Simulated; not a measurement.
# B6Cr2Th, a composed functional: a self-consistent calculation at fixed positions

Program: an electronic-structure code (development build), plane waves with its own PAW datasets. The cell is strained, with displaced atoms. It was generated, and needn't be a real material.

## Input

Lengths are in Å, energies in eV and positions fractional. Keys for the starting density, mixing and convergence are left out.

```yaml
crystal:
  lattice:
    - [-1.585749, 3.362953, 4.208965]
    - [3.28861, 0.027355, 0.022662]
    - [1.642842, 3.411418, -4.2256]
  atoms:
    - { symbol: B, position: [0.5665, 0.334006, 0.915238] }
    - { symbol: B, position: [0.052667, 0.335964, 0.450044] }
    - { symbol: B, position: [0.459358, 0.744156, 0.059187] }
    - { symbol: B, position: [0.958676, 0.716306, 0.520126] }
    - { symbol: Cr, position: [0.342974, 0.844742, 0.649569] }
    - { symbol: Cr, position: [0.664081, 0.169804, 0.357088] }
    - { symbol: Th, position: [0.022166, 0.009939, 0.998553] }
    - { symbol: B, position: [0.628244, 0.498828, 0.672489] }
    - { symbol: B, position: [0.366224, 0.536661, 0.341141] }
kpoints:
  mp_grid: { grid: [4, 6, 4], shift: [0.0, 0.5, 0.0] }
magnetization:
  spin_polarized: false
scf:
  occupations: { method: fermi_dirac }
  lower_state_search: "off"
hamiltonian:
  pseudopotentials: { kind: paw }
  xc: { exchange: r2scan, correlation: pbesol }
basis:
  ecutwfc: 500
```

## Result

- Free energy: -20978.7668 eV per cell, -2330.9741 eV per atom (its zero depends on the PAW datasets)
- Energy extrapolated to zero smearing: -20978.7028 eV per cell
- Valence electrons: 58
- k-points at the start of the run: 48
- Spin: not polarised

Electrons near each atom are the smooth valence density's integral over a sphere (radii in Å: B 1.15, Cr 1.40, Th 1.40). The spheres may overlap, only waves up to 11 Å⁻¹ are summed, and the values aren't ionic charges.

| Atom | Electrons |
|---|---|
| B 1 | 3.43 |
| B 2 | 3.27 |
| B 3 | 3.12 |
| B 4 | 3.19 |
| Cr 5 | 14.01 |
| Cr 6 | 13.83 |
| Th 7 | 8.62 |
| B 8 | 3.41 |
| B 9 | 3.15 |

Long-wave Fourier components of the smooth valence density, as the integral over the cell of the density times exp(-iG·r), in electrons:

| h k l | d, Å | Re | Im |
|---|---|---|---|
| 0 0 1 | 5.300 | -9.35 | 0.41 |
| 1 0 0 | 5.274 | -8.08 | -0.70 |
| 1 0 -1 | 4.228 | -3.82 | 0.25 |
| 1 0 1 | 3.387 | 17.3 | -1.73 |
| 0 1 0 | 3.079 | 9.10 | 0.01 |
| 1 -1 -1 | 3.050 | 10.9 | -0.50 |
| 0 1 1 | 2.978 | -12.4 | 0.62 |
| 1 -1 0 | 2.939 | -13.9 | -0.61 |
| 0 0 2 | 2.650 | 0.47 | 0.99 |
| 2 0 0 | 2.637 | -1.29 | -0.94 |
| 1 0 -2 | 2.607 | 19.1 | -0.35 |
| 2 0 -1 | 2.598 | 16.4 | -1.29 |
| 1 1 0 | 2.447 | 10.8 | -1.21 |
| 0 1 -1 | 2.430 | 8.49 | -0.18 |

This state isn't known to be the ground state. Spin polarisation was switched off, and a magnetic state may lie much lower.
